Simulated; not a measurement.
# ReF6, ωPBEh: a self-consistent calculation at fixed positions

Program: an electronic-structure code (development build), plane waves with its own PAW datasets. The system is an isolated atom, molecule or cluster in a periodic box.

## Input

Lengths are in Å, energies in eV and positions fractional. Keys for the starting density, mixing and convergence are left out.

```yaml
crystal:
  lattice:
    - [13.842907, 0.0, 0.0]
    - [0.0, 14.052441, 0.0]
    - [0.0, 0.0, 13.425574]
  atoms:
    - { symbol: Re, position: [0.500879354, 0.502232749, 0.503480464], spin: 2 }
    - { symbol: F, position: [0.404620474, 0.562275472, 0.418913351] }
    - { symbol: F, position: [0.500428561, 0.394062001, 0.412461532] }
    - { symbol: F, position: [0.595205774, 0.442501938, 0.582232877] }
    - { symbol: F, position: [0.494449754, 0.605937999, 0.587538468] }
    - { symbol: F, position: [0.40002675, 0.444358059, 0.578100653] }
    - { symbol: F, position: [0.59997325, 0.560592633, 0.427416915] }
kpoints:
  mp_grid: { grid: [1, 1, 1], shift: [0, 0, 0] }
magnetization:
  spin_polarized: true
scf:
  occupations: { method: fermi_dirac, width: 0.0428 }
hamiltonian:
  pseudopotentials: { kind: paw }
  xc: wpbeh
basis:
  ecutwfc: 420
```

## Result

- Free energy: -15707.4155 eV per cell, -2243.9165 eV per atom (its zero depends on the PAW datasets)
- Energy extrapolated to zero smearing: -15707.4155 eV per cell
- Valence electrons: 57
- k-points at the start of the run: 1
- Spin: collinear
- Total spin moment of the cell: about 1.0 μB

Electrons near each atom are the smooth valence density's integral over a sphere (radii in Å: Re 1.40, F 0.96). The spheres may overlap, only waves up to 11 Å⁻¹ are summed, and the values aren't ionic charges. The spin moments are the program's own, from other spheres that don't overlap.

| Atom | Electrons | Spin moment, μB |
|---|---|---|
| Re 1 | 14.23 | 0.46 |
| F 2 | 6.68 | 0.05 |
| F 3 | 6.67 | 0.01 |
| F 4 | 6.71 | 0.06 |
| F 5 | 6.72 | 0.02 |
| F 6 | 6.70 | 0.03 |
| F 7 | 6.70 | 0.03 |

Long-wave Fourier components of the smooth valence density, as its integral over the cell times exp(-iG·r), in electrons:

| h k l | d, Å | Re | Im |
|---|---|---|---|
| 0 1 0 | 14.052 | -51.0 | 0.57 |
| 1 0 0 | 13.843 | -50.8 | -0.18 |
| 0 0 1 | 13.426 | -50.4 | 0.51 |
| 1 1 0 | 9.862 | 45.5 | -0.35 |
| 1 -1 0 | 9.862 | 45.2 | 0.61 |
| 0 1 1 | 9.707 | 45.6 | -1.13 |
| 0 1 -1 | 9.707 | 45.0 | 0.00 |
| 1 0 1 | 9.637 | 45.0 | -0.36 |
| 1 0 -1 | 9.637 | 45.0 | 0.55 |
| 1 1 1 | 7.948 | -39.8 | 0.94 |
| 1 1 -1 | 7.948 | -41.0 | -0.11 |
| 1 -1 1 | 7.948 | -40.8 | -0.07 |
| 1 -1 -1 | 7.948 | -39.7 | -1.00 |
| 0 2 0 | 7.026 | 35.6 | -0.93 |

This state isn't known to be the ground state.
